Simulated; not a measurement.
# PdRb2Cl6, r2SCAN: a self-consistent calculation at fixed positions

Program: an electronic-structure code (development build), plane waves with its own PAW datasets. The cell is a known structure type with other elements put in, at an estimated volume. It was generated, and needn't be a real material.

## Input

Lengths are in Å, energies in eV and positions fractional. Keys for the starting density, mixing and convergence are left out.

```yaml
crystal:
  lattice:
    - [0.0, 5.089844, 5.089844]
    - [5.089844, 0.0, 5.089844]
    - [5.089844, 5.089844, 0.0]
  atoms:
    - { symbol: Pd, position: [0.0, 0.0, 0.0] }
    - { symbol: Rb, position: [0.25, 0.25, 0.25] }
    - { symbol: Rb, position: [0.75, 0.75, 0.75] }
    - { symbol: Cl, position: [0.76, 0.24, 0.24] }
    - { symbol: Cl, position: [0.24, 0.76, 0.24] }
    - { symbol: Cl, position: [0.24, 0.76, 0.76] }
    - { symbol: Cl, position: [0.76, 0.24, 0.76] }
    - { symbol: Cl, position: [0.24, 0.24, 0.76] }
    - { symbol: Cl, position: [0.76, 0.76, 0.24] }
kpoints:
  mp_grid: { grid: [3, 3, 3], shift: [0.0, 0.0, 0.0] }
magnetization:
  spin_polarized: false
scf:
  occupations: { method: cold, width: 0.1463 }
  lower_state_search: "off"
hamiltonian:
  pseudopotentials: { kind: paw }
  xc: r2scan
basis:
  ecutwfc: 500
```

## Result

- Free energy: -20055.3007 eV per cell, -2228.3667 eV per atom (its zero depends on the PAW datasets)
- Energy extrapolated to zero smearing: -20055.3007 eV per cell
- Valence electrons: 78
- k-points at the start of the run: 4
- Spin: not polarised

Electrons near each atom are the smooth valence density's integral over a sphere (radii in Å: Pd 1.40, Rb 1.40, Cl 1.28). The spheres may overlap, only waves up to 11 Å⁻¹ are summed, and the values aren't ionic charges.

| Atom | Electrons |
|---|---|
| Pd 1 | 17.08 |
| Rb 2 | 7.44 |
| Rb 3 | 7.44 |
| Cl 4 | 6.14 |
| Cl 5 | 6.14 |
| Cl 6 | 6.14 |
| Cl 7 | 6.14 |
| Cl 8 | 6.14 |
| Cl 9 | 6.14 |

Long-wave Fourier components of the smooth valence density, as its integral over the cell times exp(-iG·r), in electrons:

| h k l | d, Å | Re | Im |
|---|---|---|---|
| 0 0 1 | 5.877 | 17.9 | 0.00 |
| 0 1 0 | 5.877 | 17.9 | 0.00 |
| 1 0 0 | 5.877 | 17.9 | 0.00 |
| 1 1 1 | 5.877 | 17.9 | 0.00 |
| 0 1 1 | 5.090 | 13.1 | 0.00 |
| 1 0 1 | 5.090 | 13.1 | 0.00 |
| 1 1 0 | 5.090 | 13.1 | 0.00 |
| 0 1 -1 | 3.599 | 14.4 | 0.00 |
| 1 0 -1 | 3.599 | 14.4 | 0.00 |
| 1 1 2 | 3.599 | 14.4 | 0.00 |
| 1 2 1 | 3.599 | 14.4 | 0.00 |
| 1 -1 0 | 3.599 | 14.4 | 0.00 |
| 2 1 1 | 3.599 | 14.4 | 0.00 |
| 0 1 2 | 3.069 | 11.2 | 0.00 |

This state isn't known to be the ground state.
